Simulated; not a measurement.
# B4Ce2C4, a composed functional: a self-consistent calculation at fixed positions

Program: an electronic-structure code (development build), plane waves with its own PAW datasets. The cell is a slab in vacuum. It was generated, and needn't be a real material.

## Input

Lengths are in Å, energies in eV and positions fractional. Keys for the starting density, mixing and convergence are left out.

```yaml
crystal:
  lattice:
    - [5.474174, 0.0, 0.0]
    - [0.057202, 5.471219, 0.0]
    - [0.0, 0.0, 16.345386]
  atoms:
    - { symbol: B, position: [0.359219, 0.86614, 0.066478] }
    - { symbol: B, position: [0.133933, 0.356498, 0.060521] }
    - { symbol: B, position: [0.6228, 0.141805, 0.054333] }
    - { symbol: B, position: [0.854521, 0.650647, 0.06101] }
    - { symbol: Ce, position: [0.013619, 0.993653, 0.180177] }
    - { symbol: Ce, position: [0.491451, 0.504975, 0.185051] }
    - { symbol: C, position: [0.158933, 0.656035, 0.060713] }
    - { symbol: C, position: [0.337131, 0.158339, 0.063795] }
    - { symbol: C, position: [0.846792, 0.344068, 0.062144] }
    - { symbol: C, position: [0.641111, 0.849097, 0.058957] }
kpoints:
  mp_grid: { grid: [4, 4, 1], shift: [0.0, 0.0, 0.0] }
magnetization:
  spin_polarized: false
scf:
  occupations: { method: fermi_dirac }
  lower_state_search: standard
hamiltonian:
  pseudopotentials: { kind: paw }
  xc: { exchange: r2scan, correlation: pbe }
basis:
  ecutwfc: 500
```

## Result

- Free energy: -14808.2795 eV per cell, -1480.8280 eV per atom (its zero depends on the PAW datasets)
- Energy extrapolated to zero smearing: -14808.0544 eV per cell
- Valence electrons: 52
- k-points at the start of the run: 10
- Spin: not polarised

Electrons near each atom are the smooth valence density's integral over a sphere (radii in Å: B 1.15, Ce 1.40, C 1.06). The spheres may overlap, only waves up to 11 Å⁻¹ are summed, and the values aren't ionic charges.

| Atom | Electrons |
|---|---|
| B 1 | 3.68 |
| B 2 | 3.61 |
| B 3 | 3.46 |
| B 4 | 3.36 |
| Ce 5 | 9.25 |
| Ce 6 | 9.23 |
| C 7 | 4.07 |
| C 8 | 4.26 |
| C 9 | 4.07 |
| C 10 | 4.21 |

Long-wave Fourier components of the smooth valence density, as its integral over the cell times exp(-iG·r), in electrons:

| h k l | d, Å | Re | Im |
|---|---|---|---|
| 0 0 1 | 16.345 | 35.1 | -31.1 |
| 0 0 2 | 8.173 | 5.15 | -33.3 |
| 1 0 0 | 5.474 | -0.32 | -1.64 |
| 0 1 0 | 5.471 | 0.27 | 0.54 |
| 0 0 3 | 5.449 | -7.14 | -16.3 |
| 1 0 1 | 5.191 | -1.45 | -0.61 |
| 1 0 -1 | 5.191 | 1.32 | -1.02 |
| 0 1 1 | 5.188 | 0.98 | 0.17 |
| 0 1 -1 | 5.188 | -0.07 | 0.18 |
| 1 0 2 | 4.548 | -1.20 | 0.52 |
| 1 0 -2 | 4.548 | 1.45 | 0.75 |
| 0 1 2 | 4.546 | 0.88 | -0.88 |
| 0 1 -2 | 4.546 | 0.13 | 0.02 |
| 0 0 4 | 4.086 | -1.34 | -6.21 |

This state isn't known to be the ground state.
